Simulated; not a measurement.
# ZnS, a composed functional: a self-consistent calculation at fixed positions

Program: an electronic-structure code (development build), plane waves with its own PAW datasets. The cell is a known structure type with other elements put in, at an estimated volume. It was generated, and needn't be a real material.

## Input

Lengths are in Å, energies in eV and positions fractional. Keys for the starting density, mixing and convergence are left out.

```yaml
crystal:
  lattice:
    - [0.0, 2.702283, 2.702283]
    - [2.702283, 0.0, 2.702283]
    - [2.702283, 2.702283, 0.0]
  atoms:
    - { symbol: Zn, position: [0.0, 0.0, 0.0] }
    - { symbol: S, position: [0.25, 0.25, 0.25] }
kpoints:
  mp_grid: { grid: [6, 6, 6], shift: [0.0, 0.0, 0.0] }
magnetization:
  spin_polarized: false
scf:
  occupations: { method: fermi_dirac }
  lower_state_search: "off"
hamiltonian:
  pseudopotentials: { kind: paw }
  xc: { exchange: r2scan, correlation: pbe }
basis:
  ecutwfc: 500
```

## Result

- Free energy: -4233.0309 eV per cell, -2116.5154 eV per atom (its zero depends on the PAW datasets)
- Energy extrapolated to zero smearing: -4233.0309 eV per cell
- Valence electrons: 18
- k-points at the start of the run: 16
- Spin: not polarised

Electrons near each atom are the smooth valence density's integral over a sphere (radii in Å: Zn 1.40, S 1.32). The spheres may overlap, only waves up to 11 Å⁻¹ are summed, and the values aren't ionic charges.

| Atom | Electrons |
|---|---|
| Zn 1 | 11.43 |
| S 2 | 5.50 |

Long-wave Fourier components of the smooth valence density, as its integral over the cell times exp(-iG·r), in electrons:

| h k l | d, Å | Re | Im |
|---|---|---|---|
| 0 0 1 | 3.120 | 8.58 | -2.85 |
| 0 1 0 | 3.120 | 8.58 | -2.85 |
| 1 0 0 | 3.120 | 8.58 | -2.85 |
| 1 1 1 | 3.120 | 8.58 | 2.85 |
| 0 1 1 | 2.702 | 5.79 | 0.00 |
| 1 0 1 | 2.702 | 5.79 | 0.00 |
| 1 1 0 | 2.702 | 5.79 | 0.00 |
| 0 1 -1 | 1.911 | 6.80 | 0.00 |
| 1 0 -1 | 1.911 | 6.80 | 0.00 |
| 1 1 2 | 1.911 | 6.80 | 0.00 |
| 1 -1 0 | 1.911 | 6.80 | 0.00 |
| 1 2 1 | 1.911 | 6.80 | 0.00 |
| 2 1 1 | 1.911 | 6.80 | 0.00 |
| 0 1 2 | 1.629 | 5.32 | 0.08 |

This state isn't known to be the ground state.
